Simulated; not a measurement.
# ZrSrTe3, r2SCAN: a self-consistent calculation at fixed positions

Program: an electronic-structure code (development build), plane waves with its own PAW datasets. The cell is a known structure type with other elements put in, at an estimated volume. It was generated, and needn't be a real material.

## Input

Lengths are in Å, energies in eV and positions fractional. Keys for the starting density, mixing and convergence are left out.

```yaml
crystal:
  lattice:
    - [5.286965, 0.0, 0.0]
    - [0.0, 5.286965, 0.0]
    - [0.0, 0.0, 5.286965]
  atoms:
    - { symbol: Zr, position: [0.0, 0.0, 0.0] }
    - { symbol: Sr, position: [0.5, 0.5, 0.5] }
    - { symbol: Te, position: [0.5, 0.0, 0.0] }
    - { symbol: Te, position: [0.0, 0.5, 0.0] }
    - { symbol: Te, position: [0.0, 0.0, 0.5] }
kpoints:
  mp_grid: { grid: [4, 4, 4], shift: [0.0, 0.0, 0.0] }
magnetization:
  spin_polarized: false
scf:
  occupations: { method: fermi_dirac }
  lower_state_search: "off"
hamiltonian:
  pseudopotentials: { kind: paw }
  xc: r2scan
basis:
  ecutwfc: 500
```

## Result

- Free energy: -28739.0334 eV per cell, -5747.8067 eV per atom (its zero depends on the PAW datasets)
- Energy extrapolated to zero smearing: -28739.0192 eV per cell
- Valence electrons: 70
- k-points at the start of the run: 10
- Spin: not polarised

Electrons near each atom are the smooth valence density's integral over a sphere (radii in Å: Zr 1.40, Sr 1.40, Te 1.40). The spheres may overlap, only waves up to 11 Å⁻¹ are summed, and the values aren't ionic charges.

| Atom | Electrons |
|---|---|
| Zr 1 | 10.42 |
| Sr 2 | 7.89 |
| Te 3 | 14.38 |
| Te 4 | 14.38 |
| Te 5 | 14.38 |

Long-wave Fourier components of the smooth valence density, as its integral over the cell times exp(-iG·r), in electrons:

| h k l | d, Å | Re | Im |
|---|---|---|---|
| 0 0 1 | 5.287 | 15.3 | 0.00 |
| 0 1 0 | 5.287 | 15.3 | 0.00 |
| 1 0 0 | 5.287 | 15.3 | 0.00 |
| 0 1 1 | 3.738 | 1.83 | 0.00 |
| 0 1 -1 | 3.738 | 1.83 | 0.00 |
| 1 0 1 | 3.738 | 1.83 | 0.00 |
| 1 0 -1 | 3.738 | 1.83 | 0.00 |
| 1 1 0 | 3.738 | 1.83 | 0.00 |
| 1 -1 0 | 3.738 | 1.83 | 0.00 |
| 1 1 1 | 3.052 | -27.4 | 0.00 |
| 1 1 -1 | 3.052 | -27.4 | 0.00 |
| 1 -1 1 | 3.052 | -27.4 | 0.00 |
| 1 -1 -1 | 3.052 | -27.4 | 0.00 |
| 0 0 2 | 2.643 | 33.9 | 0.00 |

This state isn't known to be the ground state.
